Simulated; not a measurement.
# I3CsGe, HSE06 with spin-orbit coupling: a self-consistent calculation at fixed positions

Program: an electronic-structure code (development build), plane waves with its own PAW datasets. The cell is a crystal's, with a point defect. It was generated, and needn't be a real material.

## Input

Lengths are in Å, energies in eV and positions fractional. Keys for the starting density, mixing and convergence are left out.

```yaml
crystal:
  lattice:
    - [4.224805, 2.431077, 3.562028]
    - [-4.217468, 2.428857, 3.554873]
    - [0.001745, -4.87261, 3.567091]
  atoms:
    - { symbol: I, position: [0.511711, 0.002044, 0.508675] }
    - { symbol: Cs, position: [0.518104, 0.517475, 0.999713] }
    - { symbol: I, position: [0.00718, 0.511149, 0.515312] }
    - { symbol: I, position: [0.003831, 0.997942, 0.014435] }
    - { symbol: Ge, position: [0.533663, 0.536326, 0.541039] }
kpoints:
  mp_grid: { grid: [2, 2, 2], shift: [0, 0, 0] }
magnetization:
  noncollinear: true
  spin_orbit: true
scf:
  occupations: { method: fermi_dirac }
hamiltonian:
  pseudopotentials: { kind: paw_fr }
  xc: hse06
basis:
  ecutwfc: 420
```

## Result

The hybrid ran on the mesh above. Its free energy and density were then corrected to a 3×3×3 mesh, by adding the change that a PBE run showed between the two meshes.

- Free energy: -32516.3977 eV per cell, -6503.2795 eV per atom (its zero depends on the PAW datasets)
- Valence electrons: 74
- k-points at the start of the run: 8
- Spin: spinor wavefunctions, with every site's spin moment under 0.01 μB

Electrons near each atom are the smooth valence density's integral over a sphere (radii in Å: I 1.40, Cs 1.40, Ge 1.40). The spheres may overlap, only waves up to 11 Å⁻¹ are summed, and the values aren't ionic charges.

| Atom | Electrons |
|---|---|
| I 1 | 15.03 |
| Cs 2 | 6.70 |
| I 3 | 15.05 |
| I 4 | 15.05 |
| Ge 5 | 12.53 |

Long-wave Fourier components of the smooth valence density, as its integral over the cell times exp(-iG·r), in electrons:

| h k l | d, Å | Re | Im |
|---|---|---|---|
| 0 0 1 | 6.035 | -20.0 | 4.05 |
| 1 0 0 | 6.034 | -3.47 | 3.40 |
| 0 1 0 | 6.024 | -3.45 | 4.55 |
| 1 0 1 | 4.318 | 18.0 | -5.86 |
| 0 1 1 | 4.313 | 17.8 | -7.00 |
| 1 1 0 | 4.307 | 2.37 | -3.48 |
| 1 -1 0 | 4.221 | 3.39 | 0.15 |
| 1 0 -1 | 4.218 | 19.1 | 1.05 |
| 0 1 -1 | 4.216 | 19.1 | 2.02 |
| 1 1 1 | 3.561 | 30.1 | 0.64 |
| 1 -1 1 | 3.460 | 27.5 | -1.09 |
| 1 -1 -1 | 3.458 | 27.7 | -0.92 |
| 1 1 -1 | 3.453 | 27.4 | 1.35 |
| 0 0 2 | 3.018 | 41.4 | -9.63 |

This state isn't known to be the ground state.
